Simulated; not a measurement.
# Eu2Nd2O4H4, r2SCAN: a self-consistent calculation at fixed positions

Program: an electronic-structure code (development build), plane waves with its own PAW datasets. The cell is a known structure type with other elements put in, at an estimated volume. It was generated, and needn't be a real material.

## Input

Lengths are in Å, energies in eV and positions fractional. Keys for the starting density, mixing and convergence are left out.

```yaml
crystal:
  lattice:
    - [6.296456, 0.0, 0.0]
    - [0.0, 3.865546, 0.0]
    - [-2.584327, 0.0, 6.37719]
  atoms:
    - { symbol: Eu, position: [0.30639, 0.25, 0.12951] }
    - { symbol: Eu, position: [0.69361, 0.75, 0.87049] }
    - { symbol: Nd, position: [0.246, 0.75, 0.4378] }
    - { symbol: Nd, position: [0.754, 0.25, 0.5622] }
    - { symbol: O, position: [0.097, 0.75, 0.9173] }
    - { symbol: O, position: [0.903, 0.25, 0.0827] }
    - { symbol: O, position: [0.568, 0.75, 0.1625] }
    - { symbol: O, position: [0.432, 0.25, 0.8375] }
    - { symbol: H, position: [0.067042, 0.75, 0.765217] }
    - { symbol: H, position: [0.932958, 0.25, 0.234783] }
    - { symbol: H, position: [0.684051, 0.75, 0.307563] }
    - { symbol: H, position: [0.315949, 0.25, 0.692437] }
kpoints:
  mp_grid: { grid: [3, 5, 3], shift: [0.5, 0.5, 0.0] }
magnetization:
  spin_polarized: false
scf:
  occupations: { method: fermi_dirac }
hamiltonian:
  pseudopotentials: { kind: paw }
  xc: r2scan
basis:
  ecutwfc: 500
```

## Result

- Free energy: -34572.2778 eV per cell, -2881.0231 eV per atom (its zero depends on the PAW datasets)
- Energy extrapolated to zero smearing: -34571.8547 eV per cell
- Valence electrons: 90
- k-points at the start of the run: 23 (the crystal's symmetry wasn't imposed)
- Spin: not polarised

Electrons near each atom are the smooth valence density's integral over a sphere (radii in Å: Eu 1.40, Nd 1.40, O 0.95, H 0.66). The spheres may overlap, only waves up to 11 Å⁻¹ are summed, and the values aren't ionic charges.

| Atom | Electrons |
|---|---|
| Eu 1 | 14.92 |
| Eu 2 | 14.92 |
| Nd 3 | 11.73 |
| Nd 4 | 11.73 |
| O 5 | 5.85 |
| O 6 | 5.85 |
| O 7 | 5.84 |
| O 8 | 5.84 |
| H 9 | 1.02 |
| H 10 | 1.02 |
| H 11 | 1.03 |
| H 12 | 1.03 |

Long-wave Fourier components of the smooth valence density, as its integral over the cell times exp(-iG·r), in electrons:

| h k l | d, Å | Re | Im |
|---|---|---|---|
| 0 0 1 | 6.377 | 13.9 | 0.00 |
| 1 0 0 | 5.835 | -9.49 | 0.00 |
| 1 0 -1 | 5.442 | 14.0 | 0.00 |
| 1 0 1 | 3.673 | -16.9 | 0.00 |
| 1 0 -2 | 3.384 | 9.36 | 0.00 |
| 0 1 1 | 3.306 | -6.46 | 0.00 |
| 0 1 -1 | 3.306 | 6.45 | 0.00 |
| 1 1 0 | 3.223 | -4.33 | 0.00 |
| 1 -1 0 | 3.223 | 4.34 | 0.00 |
| 0 0 2 | 3.189 | 7.95 | 0.00 |
| 1 1 -1 | 3.151 | -15.3 | 0.00 |
| 1 -1 -1 | 3.151 | 15.3 | 0.00 |
| 2 0 -1 | 3.136 | 0.49 | 0.00 |
| 2 0 0 | 2.918 | -17.9 | 0.00 |

This state isn't known to be the ground state.
